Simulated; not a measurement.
# POH2, a composed functional: a self-consistent calculation at fixed positions

Program: an electronic-structure code (development build), plane waves with its own PAW datasets. The system is an isolated atom, molecule or cluster in a periodic box.

## Input

Lengths are in Å, energies in eV and positions fractional. Keys for the starting density, mixing and convergence are left out.

```yaml
crystal:
  lattice:
    - [11.183407, 0.0, 0.0]
    - [0.0, 10.667506, 0.0]
    - [0.0, 0.0, 9.706387]
  atoms:
    - { symbol: P, position: [0.493034644, 0.520349349, 0.560419759] }
    - { symbol: O, position: [0.405190688, 0.598044807, 0.439580241], spin: 1.0 }
    - { symbol: H, position: [0.445191459, 0.401955193, 0.540518996] }
    - { symbol: H, position: [0.594809312, 0.506649844, 0.474308171] }
kpoints:
  mp_grid: { grid: [1, 1, 1], shift: [0.0, 0.0, 0.0] }
magnetization:
  spin_polarized: true
scf:
  occupations: { method: gaussian, width: 0.0492 }
hamiltonian:
  pseudopotentials: { kind: paw }
  xc:
    exchange: { pbe: { weight: 1.0, kappa: 1.034, mu: 0.2261 } }
    correlation: pbe
basis:
  ecutwfc: 420
```

## Result

- Free energy: -1356.7099 eV per cell, -339.1775 eV per atom (its zero depends on the PAW datasets)
- Energy extrapolated to zero smearing: -1356.7099 eV per cell
- Valence electrons: 13
- k-points at the start of the run: 1
- Spin: collinear
- Total spin moment of the cell: about 1.0 μB

Electrons near each atom are the smooth valence density's integral over a sphere (radii in Å: P 1.39, O 0.95, H 0.66). The spheres may overlap, only waves up to 11 Å⁻¹ are summed, and the values aren't ionic charges. The spin moments are the program's own, from other spheres that don't overlap.

| Atom | Electrons | Spin moment, μB |
|---|---|---|
| P 1 | 5.26 | 0.02 |
| O 2 | 5.46 | 0.53 |
| H 3 | 0.77 | 0.03 |
| H 4 | 0.74 | 0.03 |

Long-wave Fourier components of the smooth valence density, as its integral over the cell times exp(-iG·r), in electrons:

| h k l | d, Å | Re | Im |
|---|---|---|---|
| 1 0 0 | 11.183 | -11.1 | -3.42 |
| 0 1 0 | 10.668 | -11.0 | 3.62 |
| 0 0 1 | 9.706 | -11.4 | -0.56 |
| 1 1 0 | 7.719 | 11.2 | -0.28 |
| 1 -1 0 | 7.719 | 7.73 | 5.55 |
| 1 0 1 | 7.330 | 8.76 | 3.26 |
| 1 0 -1 | 7.330 | 10.8 | 2.82 |
| 0 1 1 | 7.179 | 10.9 | -2.91 |
| 0 1 -1 | 7.179 | 8.49 | -3.43 |
| 1 1 1 | 6.042 | -10.1 | -0.52 |
| 1 1 -1 | 6.042 | -9.72 | 0.94 |
| 1 -1 1 | 6.042 | -5.01 | -4.15 |
| 1 -1 -1 | 6.042 | -8.51 | -5.61 |
| 2 0 0 | 5.592 | 6.61 | 5.27 |

This state isn't known to be the ground state.
